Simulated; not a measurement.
# TbBi2ClC4, PBE +U: a self-consistent calculation at fixed positions

Program: an electronic-structure code (development build), plane waves with its own PAW datasets. The cell is a known structure type with other elements put in, at an estimated volume. It was generated, and needn't be a real material.

## Input

Lengths are in Å, energies in eV and positions fractional. Keys for the starting density, mixing and convergence are left out.

```yaml
crystal:
  lattice:
    - [3.86010453, 0.0, 0.0]
    - [0.0, 3.86010453, 0.0]
    - [0.0, 0.0, 8.90662612]
  atoms:
    - { symbol: Tb, position: [0.0, 0.0, 0.0] }
    - { symbol: Bi, position: [0.5, 0.5, 0.7182] }
    - { symbol: Bi, position: [0.5, 0.5, 0.2818] }
    - { symbol: Cl, position: [0.0, 0.0, 0.5] }
    - { symbol: C, position: [0.5, 0.0, 0.842] }
    - { symbol: C, position: [0.0, 0.5, 0.842] }
    - { symbol: C, position: [0.5, 0.0, 0.158] }
    - { symbol: C, position: [0.0, 0.5, 0.158] }
kpoints:
  mp_grid: { grid: [5, 5, 2], shift: [0.0, 0.0, 0.0] }
magnetization:
  spin_polarized: true
scf:
  occupations: { method: fermi_dirac }
hamiltonian:
  pseudopotentials: { kind: paw }
  xc: pbe
  hubbard:
    projectors: all-electron-ortho-atomic
    sites: [{ species: Tb, l: f, u_eff: 3.81 }]
basis:
  ecutwfc: 420
```

## Result

- Free energy: -36807.3951 eV per cell, -4600.9244 eV per atom (its zero depends on the PAW datasets)
- Energy extrapolated to zero smearing: -36807.3062 eV per cell
- Valence electrons: 72
- k-points at the start of the run: 12
- Spin: collinear
- Total spin moment of the cell: about 6.0 μB

Electrons near each atom are the smooth valence density's integral over a sphere (radii in Å: Tb 1.40, Bi 1.40, Cl 1.28, C 1.06). The spheres may overlap, only waves up to 11 Å⁻¹ are summed, and the values aren't ionic charges. The spin moments are the program's own, from other spheres that don't overlap.

| Atom | Electrons | Spin moment, μB |
|---|---|---|
| Tb 1 | 17.12 | 6.02 |
| Bi 2 | 13.04 | 0.00 |
| Bi 3 | 13.04 | 0.00 |
| Cl 4 | 6.18 | 0.00 |
| C 5 | 3.63 | -0.03 |
| C 6 | 3.63 | -0.03 |
| C 7 | 3.63 | -0.03 |
| C 8 | 3.63 | -0.03 |

Eigenvalues of the Hubbard occupation matrices (spin up; spin down):

- Tb 1 4f: 0.98 0.99 0.99 1.00 1.00 1.00 1.00; 0.01 0.01 0.01 0.01 0.01 0.01 0.86

Long-wave Fourier components of the smooth valence density, as its integral over the cell times exp(-iG·r), in electrons:

| h k l | d, Å | Re | Im |
|---|---|---|---|
| 0 0 1 | 8.907 | 14.0 | 0.00 |
| 0 0 2 | 4.453 | -5.05 | 0.00 |
| 0 1 0 | 3.860 | -1.25 | 0.00 |
| 1 0 0 | 3.860 | -1.25 | 0.00 |
| 0 1 1 | 3.542 | 12.3 | 0.00 |
| 0 1 -1 | 3.542 | 12.3 | 0.00 |
| 1 0 1 | 3.542 | 12.3 | 0.00 |
| 1 0 -1 | 3.542 | 12.3 | 0.00 |
| 0 0 3 | 2.969 | 7.65 | 0.00 |
| 0 1 2 | 2.917 | 28.7 | 0.00 |
| 0 1 -2 | 2.917 | 28.7 | 0.00 |
| 1 0 2 | 2.917 | 28.7 | 0.00 |
| 1 0 -2 | 2.917 | 28.7 | 0.00 |
| 1 1 0 | 2.729 | 19.3 | 0.00 |

This state isn't known to be the ground state. An open f shell has many self-consistent states, and a run often ends in a higher one.
